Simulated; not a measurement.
# Mg7F24K8, r2SCAN: a self-consistent calculation at fixed positions

Program: an electronic-structure code (development build), plane waves with its own PAW datasets. The cell is a crystal's, with a point defect. It was generated, and needn't be a real material.

## Input

Lengths are in Å, energies in eV and positions fractional. Keys for the starting density, mixing and convergence are left out.

```yaml
crystal:
  lattice:
    - [8.02959767, 0.0, 0.0]
    - [0.0, 8.02959767, 0.0]
    - [0.0, 0.0, 8.02959767]
  atoms:
    - { symbol: Mg, position: [0.0, 0.0, 0.5] }
    - { symbol: Mg, position: [0.0, 0.5, 0.0] }
    - { symbol: Mg, position: [0.0, 0.5, 0.5] }
    - { symbol: Mg, position: [0.5, 0.0, 0.0] }
    - { symbol: Mg, position: [0.5, 0.0, 0.5] }
    - { symbol: Mg, position: [0.5, 0.5, 0.0] }
    - { symbol: Mg, position: [0.5, 0.5, 0.5] }
    - { symbol: F, position: [0.246651596, 0.0, 0.0], spin: 0.3333 }
    - { symbol: F, position: [0.25, 0.0, 0.5] }
    - { symbol: F, position: [0.25, 0.5, 0.0] }
    - { symbol: F, position: [0.25, 0.5, 0.5] }
    - { symbol: F, position: [0.753348404, 0.0, 0.0], spin: 0.3333 }
    - { symbol: F, position: [0.75, 0.0, 0.5] }
    - { symbol: F, position: [0.75, 0.5, 0.0] }
    - { symbol: F, position: [0.75, 0.5, 0.5] }
    - { symbol: F, position: [0.0, 0.246651596, 0.0], spin: 0.3333 }
    - { symbol: F, position: [0.0, 0.25, 0.5] }
    - { symbol: F, position: [0.0, 0.753348404, 0.0], spin: 0.3333 }
    - { symbol: F, position: [0.0, 0.75, 0.5] }
    - { symbol: F, position: [0.5, 0.25, 0.0] }
    - { symbol: F, position: [0.5, 0.25, 0.5] }
    - { symbol: F, position: [0.5, 0.75, 0.0] }
    - { symbol: F, position: [0.5, 0.75, 0.5] }
    - { symbol: F, position: [0.0, 0.0, 0.246651596], spin: 0.3333 }
    - { symbol: F, position: [0.0, 0.0, 0.753348404], spin: 0.3333 }
    - { symbol: F, position: [0.0, 0.5, 0.25] }
    - { symbol: F, position: [0.0, 0.5, 0.75] }
    - { symbol: F, position: [0.5, 0.0, 0.25] }
    - { symbol: F, position: [0.5, 0.0, 0.75] }
    - { symbol: F, position: [0.5, 0.5, 0.25] }
    - { symbol: F, position: [0.5, 0.5, 0.75] }
    - { symbol: K, position: [0.25, 0.25, 0.25] }
    - { symbol: K, position: [0.25, 0.25, 0.75] }
    - { symbol: K, position: [0.25, 0.75, 0.25] }
    - { symbol: K, position: [0.25, 0.75, 0.75] }
    - { symbol: K, position: [0.75, 0.25, 0.25] }
    - { symbol: K, position: [0.75, 0.25, 0.75] }
    - { symbol: K, position: [0.75, 0.75, 0.25] }
    - { symbol: K, position: [0.75, 0.75, 0.75] }
kpoints:
  mp_grid: { grid: [3, 3, 3], shift: [0.0, 0.0, 0.0] }
magnetization:
  spin_polarized: true
scf:
  occupations: { method: fermi_dirac }
hamiltonian:
  pseudopotentials: { kind: paw }
  xc: r2scan
basis:
  ecutwfc: 500
```

## Result

- Free energy: -45318.0107 eV per cell, -1162.0003 eV per atom (its zero depends on the PAW datasets)
- Energy extrapolated to zero smearing: -45317.8042 eV per cell
- Valence electrons: 310
- k-points at the start of the run: 4
- Spin: collinear

Electrons near each atom are the smooth valence density's integral over a sphere (radii in Å: Mg 1.40, F 0.96, K 1.40). The spheres may overlap, only waves up to 11 Å⁻¹ are summed, and the values aren't ionic charges. The spin moments are the program's own, from other spheres that don't overlap.

| Atom | Electrons | Spin moment, μB |
|---|---|---|
| Mg 1 | 9.73 | 0.00 |
| Mg 2 | 9.73 | 0.00 |
| Mg 3 | 9.76 | 0.00 |
| Mg 4 | 9.73 | 0.00 |
| Mg 5 | 9.76 | 0.00 |
| Mg 6 | 9.76 | 0.00 |
| Mg 7 | 9.77 | 0.00 |
| F 8 | 6.61 | 0.28 |
| F 9 | 6.77 | 0.02 |
| F 10 | 6.77 | 0.02 |
| F 11 | 6.78 | 0.00 |
| F 12 | 6.61 | 0.28 |
| F 13 | 6.77 | 0.02 |
| F 14 | 6.77 | 0.02 |
| F 15 | 6.78 | 0.00 |
| F 16 | 6.61 | 0.28 |
| F 17 | 6.77 | 0.02 |
| F 18 | 6.61 | 0.28 |
| F 19 | 6.77 | 0.02 |
| F 20 | 6.77 | 0.02 |
| F 21 | 6.78 | 0.00 |
| F 22 | 6.77 | 0.02 |
| F 23 | 6.78 | 0.00 |
| F 24 | 6.61 | 0.28 |
| F 25 | 6.61 | 0.28 |
| F 26 | 6.77 | 0.02 |
| F 27 | 6.77 | 0.02 |
| F 28 | 6.77 | 0.02 |
| F 29 | 6.77 | 0.02 |
| F 30 | 6.78 | 0.00 |
| F 31 | 6.78 | 0.00 |
| K 32 | 7.83 | 0.00 |
| K 33 | 7.83 | 0.00 |
| K 34 | 7.83 | 0.00 |
| K 35 | 7.83 | 0.00 |
| K 36 | 7.83 | 0.00 |
| K 37 | 7.83 | 0.00 |
| K 38 | 7.83 | 0.00 |
| K 39 | 7.83 | 0.00 |

Long-wave Fourier components of the smooth valence density, as its integral over the cell times exp(-iG·r), in electrons:

| h k l | d, Å | Re | Im |
|---|---|---|---|
| 0 0 1 | 8.030 | -8.92 | 0.00 |
| 0 1 0 | 8.030 | -8.92 | 0.00 |
| 1 0 0 | 8.030 | -8.92 | 0.00 |
| 0 1 1 | 5.678 | -8.04 | 0.00 |
| 0 1 -1 | 5.678 | -8.04 | 0.00 |
| 1 0 1 | 5.678 | -8.04 | 0.00 |
| 1 0 -1 | 5.678 | -8.04 | 0.00 |
| 1 1 0 | 5.678 | -8.04 | 0.00 |
| 1 -1 0 | 5.678 | -8.04 | 0.00 |
| 1 1 1 | 4.636 | -7.33 | 0.00 |
| 1 1 -1 | 4.636 | -7.33 | 0.00 |
| 1 -1 1 | 4.636 | -7.33 | 0.00 |
| 1 -1 -1 | 4.636 | -7.33 | 0.00 |
| 0 0 2 | 4.015 | 54.8 | 0.00 |

This state isn't known to be the ground state.
